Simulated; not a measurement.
# Br2OBa4, r2SCAN: a self-consistent calculation at fixed positions

Program: an electronic-structure code (development build), plane waves with its own PAW datasets. The cell is a known structure type with other elements put in, at an estimated volume. It was generated, and needn't be a real material.

## Input

Lengths are in Å, energies in eV and positions fractional. Keys for the starting density, mixing and convergence are left out.

```yaml
crystal:
  lattice:
    - [0.0, 5.255116, 0.0]
    - [5.255116, 0.0, 0.0]
    - [2.627558, 2.627558, -8.325749]
  atoms:
    - { symbol: Br, position: [0.35614, 0.35614, 0.28772] }
    - { symbol: Br, position: [0.64386, 0.64386, 0.71228] }
    - { symbol: O, position: [0.0, 0.0, 0.0] }
    - { symbol: Ba, position: [0.15489, 0.15489, 0.69022] }
    - { symbol: Ba, position: [0.84511, 0.84511, 0.30978] }
    - { symbol: Ba, position: [0.5, 0.0, 0.0] }
    - { symbol: Ba, position: [0.0, 0.5, 0.0] }
kpoints:
  mp_grid: { grid: [4, 4, 2], shift: [0.0, 0.0, 0.0] }
magnetization:
  spin_polarized: false
scf:
  occupations: { method: fermi_dirac }
  lower_state_search: "off"
hamiltonian:
  pseudopotentials: { kind: paw }
  xc: r2scan
basis:
  ecutwfc: 500
```

## Result

- Free energy: -30019.9481 eV per cell, -4288.5640 eV per atom (its zero depends on the PAW datasets)
- Energy extrapolated to zero smearing: -30019.8123 eV per cell
- Valence electrons: 60
- k-points at the start of the run: 14
- Spin: not polarised

Electrons near each atom are the smooth valence density's integral over a sphere (radii in Å: Br 1.40, O 0.95, Ba 1.40). The spheres may overlap, only waves up to 11 Å⁻¹ are summed, and the values aren't ionic charges.

| Atom | Electrons |
|---|---|
| Br 1 | 6.09 |
| Br 2 | 6.09 |
| O 3 | 5.69 |
| Ba 4 | 7.42 |
| Ba 5 | 7.42 |
| Ba 6 | 7.51 |
| Ba 7 | 7.51 |

Long-wave Fourier components of the smooth valence density, as its integral over the cell times exp(-iG·r), in electrons:

| h k l | d, Å | Re | Im |
|---|---|---|---|
| 0 0 1 | 8.326 | 13.7 | 0.00 |
| 0 1 0 | 5.011 | 6.52 | 0.00 |
| 0 1 1 | 5.011 | 6.52 | 0.00 |
| 1 0 0 | 5.011 | 6.52 | 0.00 |
| 1 0 1 | 5.011 | 6.52 | 0.00 |
| 0 0 2 | 4.163 | 0.48 | 0.00 |
| 0 1 2 | 3.816 | 3.14 | 0.00 |
| 0 1 -1 | 3.816 | 3.14 | 0.00 |
| 1 0 2 | 3.816 | 3.14 | 0.00 |
| 1 0 -1 | 3.816 | 3.14 | 0.00 |
| 1 1 1 | 3.716 | 12.9 | 0.00 |
| 1 -1 0 | 3.716 | 12.9 | 0.00 |
| 1 1 0 | 3.393 | -8.07 | 0.00 |
| 1 1 2 | 3.393 | -8.06 | 0.00 |

This state isn't known to be the ground state.
